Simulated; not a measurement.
# Ta2ZrV3, BLYP: a self-consistent calculation at fixed positions

Program: an electronic-structure code (development build), plane waves with its own PAW datasets. The cell is a crystal's, with a point defect. It was generated, and needn't be a real material.

## Input

Lengths are in Å, energies in eV and positions fractional. Keys for the starting density, mixing and convergence are left out.

```yaml
crystal:
  lattice:
    - [0.028667, 3.62177, 3.648431]
    - [3.694481, -0.013428, 3.690525]
    - [3.68492, 3.654304, -0.003867]
  atoms:
    - { symbol: Ta, position: [0.004124, 0.985451, 0.008471] }
    - { symbol: Ta, position: [0.248884, 0.247941, 0.261778] }
    - { symbol: Zr, position: [0.626812, 0.614231, 0.629363] }
    - { symbol: V, position: [0.130608, 0.633137, 0.619056] }
    - { symbol: V, position: [0.635051, 0.622424, 0.109289] }
    - { symbol: V, position: [0.623832, 0.127228, 0.630527] }
kpoints:
  mp_grid: { grid: [4, 4, 4], shift: [0.5, 0.0, 0.5] }
magnetization:
  spin_polarized: false
scf:
  occupations: { method: fermi_dirac, width: 0.0338 }
  lower_state_search: "off"
hamiltonian:
  pseudopotentials: { kind: paw }
  xc: blyp
basis:
  ecutwfc: 420
```

## Result

- Free energy: -32864.4082 eV per cell, -5477.4014 eV per atom (its zero depends on the PAW datasets)
- Energy extrapolated to zero smearing: -32864.3907 eV per cell
- Valence electrons: 77
- k-points at the start of the run: 32
- Spin: not polarised

Electrons near each atom are the smooth valence density's integral over a sphere (radii in Å: Ta 1.40, Zr 1.40, V 1.40). The spheres may overlap, only waves up to 11 Å⁻¹ are summed, and the values aren't ionic charges.

| Atom | Electrons |
|---|---|
| Ta 1 | 11.11 |
| Ta 2 | 11.11 |
| Zr 3 | 10.74 |
| V 4 | 12.56 |
| V 5 | 12.53 |
| V 6 | 12.52 |

Long-wave Fourier components of the smooth valence density, as its integral over the cell times exp(-iG·r), in electrons:

| h k l | d, Å | Re | Im |
|---|---|---|---|
| 0 1 0 | 4.255 | -4.20 | 4.63 |
| 0 0 1 | 4.241 | -3.91 | 4.48 |
| 1 1 1 | 4.235 | -6.82 | -6.31 |
| 1 0 0 | 4.191 | -3.75 | 4.01 |
| 0 1 1 | 3.675 | -0.46 | 2.91 |
| 1 1 0 | 3.671 | 0.83 | 2.54 |
| 1 0 1 | 3.644 | -0.92 | 2.09 |
| 1 2 1 | 2.611 | 13.3 | 0.03 |
| 0 1 -1 | 2.603 | 8.28 | 1.53 |
| 1 1 2 | 2.595 | 13.2 | -2.68 |
| 1 0 -1 | 2.584 | 8.34 | 2.71 |
| 1 -1 0 | 2.581 | 8.17 | -1.91 |
| 2 1 1 | 2.570 | 13.1 | -0.12 |
| 1 2 0 | 2.225 | 10.6 | 12.9 |

This state isn't known to be the ground state.
